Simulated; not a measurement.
# ZnCl2, r2SCAN: a self-consistent calculation at fixed positions

Program: an electronic-structure code (development build), plane waves with its own PAW datasets. The system is an isolated atom, molecule or cluster in a periodic box.

## Input

Lengths are in Å, energies in eV and positions fractional. Keys for the starting density, mixing and convergence are left out.

```yaml
crystal:
  lattice:
    - [13.257983, 0.0, 0.0]
    - [0.0, 13.257983, 0.0]
    - [0.0, 0.0, 13.257983]
  atoms:
    - { symbol: Zn, position: [0.5, 0.5, 0.5] }
    - { symbol: Cl, position: [0.632915723, 0.5, 0.592207694] }
    - { symbol: Cl, position: [0.367084277, 0.5, 0.592207694] }
kpoints:
  mp_grid: { grid: [1, 1, 1], shift: [0.0, 0.0, 0.0] }
magnetization:
  spin_polarized: false
scf:
  occupations: { method: fermi_dirac }
  lower_state_search: "off"
hamiltonian:
  pseudopotentials: { kind: paw }
  xc: r2scan
basis:
  ecutwfc: 500
```

## Result

- Free energy: -5494.3818 eV per cell, -1831.4606 eV per atom (its zero depends on the PAW datasets)
- Energy extrapolated to zero smearing: -5494.3818 eV per cell
- Valence electrons: 26
- k-points at the start of the run: 1
- Spin: not polarised

Electrons near each atom are the smooth valence density's integral over a sphere (radii in Å: Zn 1.40, Cl 1.28). The spheres may overlap, only waves up to 11 Å⁻¹ are summed, and the values aren't ionic charges.

| Atom | Electrons |
|---|---|
| Zn 1 | 11.23 |
| Cl 2 | 6.20 |
| Cl 3 | 6.20 |

Long-wave Fourier components of the smooth valence density, as its integral over the cell times exp(-iG·r), in electrons:

| h k l | d, Å | Re | Im |
|---|---|---|---|
| 0 0 1 | 13.258 | -23.0 | 7.73 |
| 0 1 0 | 13.258 | -25.2 | 0.00 |
| 1 0 0 | 13.258 | -20.6 | 0.00 |
| 0 1 1 | 9.375 | 22.3 | -7.42 |
| 0 1 -1 | 9.375 | 22.3 | 7.42 |
| 1 0 1 | 9.375 | 18.6 | -5.06 |
| 1 0 -1 | 9.375 | 18.6 | 5.06 |
| 1 1 0 | 9.375 | 20.0 | 0.00 |
| 1 -1 0 | 9.375 | 20.0 | 0.00 |
| 1 1 1 | 7.654 | -18.1 | 4.86 |
| 1 1 -1 | 7.654 | -18.1 | -4.86 |
| 1 -1 1 | 7.654 | -18.1 | 4.86 |
| 1 -1 -1 | 7.654 | -18.1 | -4.86 |
| 0 0 2 | 6.629 | 15.7 | -11.6 |

This state isn't known to be the ground state.
